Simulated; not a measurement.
# Ni2CdSr2, r2SCAN: a self-consistent calculation at fixed positions

Program: an electronic-structure code (development build), plane waves with its own PAW datasets. The cell is a known structure type with other elements put in, then strained and with its atoms displaced. It was generated, and needn't be a real material.

## Input

Lengths are in Å, energies in eV and positions fractional. Keys for the starting density, mixing and convergence are left out.

```yaml
crystal:
  lattice:
    - [-2.231779, 2.994349, 4.607236]
    - [4.532213, 0.04468, 0.005209]
    - [2.289939, 2.816861, -4.463714]
  atoms:
    - { symbol: Ni, position: [0.748841, 0.473072, 0.752238] }
    - { symbol: Ni, position: [0.272178, 0.543282, 0.255624] }
    - { symbol: Cd, position: [0.999019, 0.949489, 0.037159] }
    - { symbol: Sr, position: [0.679798, 0.161258, 0.306438] }
    - { symbol: Sr, position: [0.30924, 0.805632, 0.700439] }
kpoints:
  mp_grid: { grid: [4, 5, 4], shift: [0.5, 0.5, 0.0] }
magnetization:
  spin_polarized: false
scf:
  occupations: { method: fermi_dirac }
  lower_state_search: "off"
hamiltonian:
  pseudopotentials: { kind: paw }
  xc: r2scan
basis:
  ecutwfc: 500
```

## Result

- Free energy: -27068.8575 eV per cell, -5413.7715 eV per atom (its zero depends on the PAW datasets)
- Energy extrapolated to zero smearing: -27068.8132 eV per cell
- Valence electrons: 76
- k-points at the start of the run: 40
- Spin: not polarised

Electrons near each atom are the smooth valence density's integral over a sphere (radii in Å: Ni 1.38, Cd 1.40, Sr 1.40). The spheres may overlap, only waves up to 11 Å⁻¹ are summed, and the values aren't ionic charges.

| Atom | Electrons |
|---|---|
| Ni 1 | 17.36 |
| Ni 2 | 17.46 |
| Cd 3 | 18.90 |
| Sr 4 | 8.09 |
| Sr 5 | 8.09 |

Long-wave Fourier components of the smooth valence density, as its integral over the cell times exp(-iG·r), in electrons:

| h k l | d, Å | Re | Im |
|---|---|---|---|
| 1 0 0 | 5.002 | 9.01 | 0.08 |
| 0 0 1 | 4.784 | 11.5 | -3.82 |
| 1 0 -1 | 4.534 | 38.0 | 2.07 |
| 0 1 0 | 4.056 | -9.54 | 7.10 |
| 1 -1 -1 | 4.051 | -11.1 | -1.71 |
| 0 1 1 | 3.607 | 10.7 | -0.18 |
| 1 -1 0 | 3.538 | -1.14 | -3.73 |
| 1 0 1 | 2.903 | -4.88 | -0.45 |
| 1 1 0 | 2.867 | 25.7 | 4.00 |
| 2 -1 -1 | 2.829 | 17.3 | -0.87 |
| 1 -1 -2 | 2.780 | 23.8 | 1.97 |
| 0 1 -1 | 2.751 | 11.2 | 7.49 |
| 2 0 -1 | 2.737 | 16.1 | 4.10 |
| 1 0 -2 | 2.629 | 19.0 | 6.05 |

This state isn't known to be the ground state.
